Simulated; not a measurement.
# ReSm, PBE: a self-consistent calculation at fixed positions

Program: an electronic-structure code (development build), plane waves with its own PAW datasets. The cell is a known structure type with other elements put in, then strained and with its atoms displaced. It was generated, and needn't be a real material.

## Input

Lengths are in Å, energies in eV and positions fractional. Keys for the starting density, mixing and convergence are left out.

```yaml
crystal:
  lattice:
    - [0.004777, 2.987039, 2.987047]
    - [2.991893, 0.000935, 2.990889]
    - [2.993771, 2.992759, -0.000943]
  atoms:
    - { symbol: Re, position: [0.460179, 0.531321, 0.49031] }
    - { symbol: Sm, position: [0.037501, 0.984447, 0.991283] }
kpoints:
  mp_grid: { grid: [5, 5, 5], shift: [0.5, 0.0, 0.0] }
magnetization:
  spin_polarized: false
scf:
  occupations: { method: fermi_dirac }
  lower_state_search: "off"
hamiltonian:
  pseudopotentials: { kind: paw }
  xc: pbe
basis:
  ecutwfc: 420
```

## Result

- Free energy: -19105.7960 eV per cell, -9552.8980 eV per atom (its zero depends on the PAW datasets)
- Energy extrapolated to zero smearing: -19105.5012 eV per cell
- Valence electrons: 31
- k-points at the start of the run: 63
- Spin: not polarised

Electrons near each atom are the smooth valence density's integral over a sphere (radii in Å: Re 1.40, Sm 1.40). The spheres may overlap, only waves up to 11 Å⁻¹ are summed, and the values aren't ionic charges.

| Atom | Electrons |
|---|---|
| Re 1 | 13.44 |
| Sm 2 | 13.84 |

Long-wave Fourier components of the smooth valence density, as its integral over the cell times exp(-iG·r), in electrons:

| h k l | d, Å | Re | Im |
|---|---|---|---|
| 0 0 1 | 3.456 | 0.38 | -0.04 |
| 1 1 1 | 3.454 | 0.41 | -1.91 |
| 0 1 0 | 3.453 | 0.52 | 2.83 |
| 1 0 0 | 3.447 | 0.41 | -4.66 |
| 0 1 1 | 2.990 | 16.6 | 0.19 |
| 1 1 0 | 2.989 | 16.7 | -0.74 |
| 1 0 1 | 2.989 | 16.2 | 0.96 |
| 1 1 2 | 2.117 | 10.5 | 0.72 |
| 0 1 -1 | 2.115 | 10.4 | -1.04 |
| 1 2 1 | 2.115 | 10.6 | -0.33 |
| 1 0 -1 | 2.113 | 10.3 | -0.64 |
| 2 1 1 | 2.112 | 9.97 | 0.05 |
| 1 -1 0 | 2.112 | 9.78 | 0.36 |
| 1 2 2 | 1.804 | 0.42 | 0.30 |

This state isn't known to be the ground state.
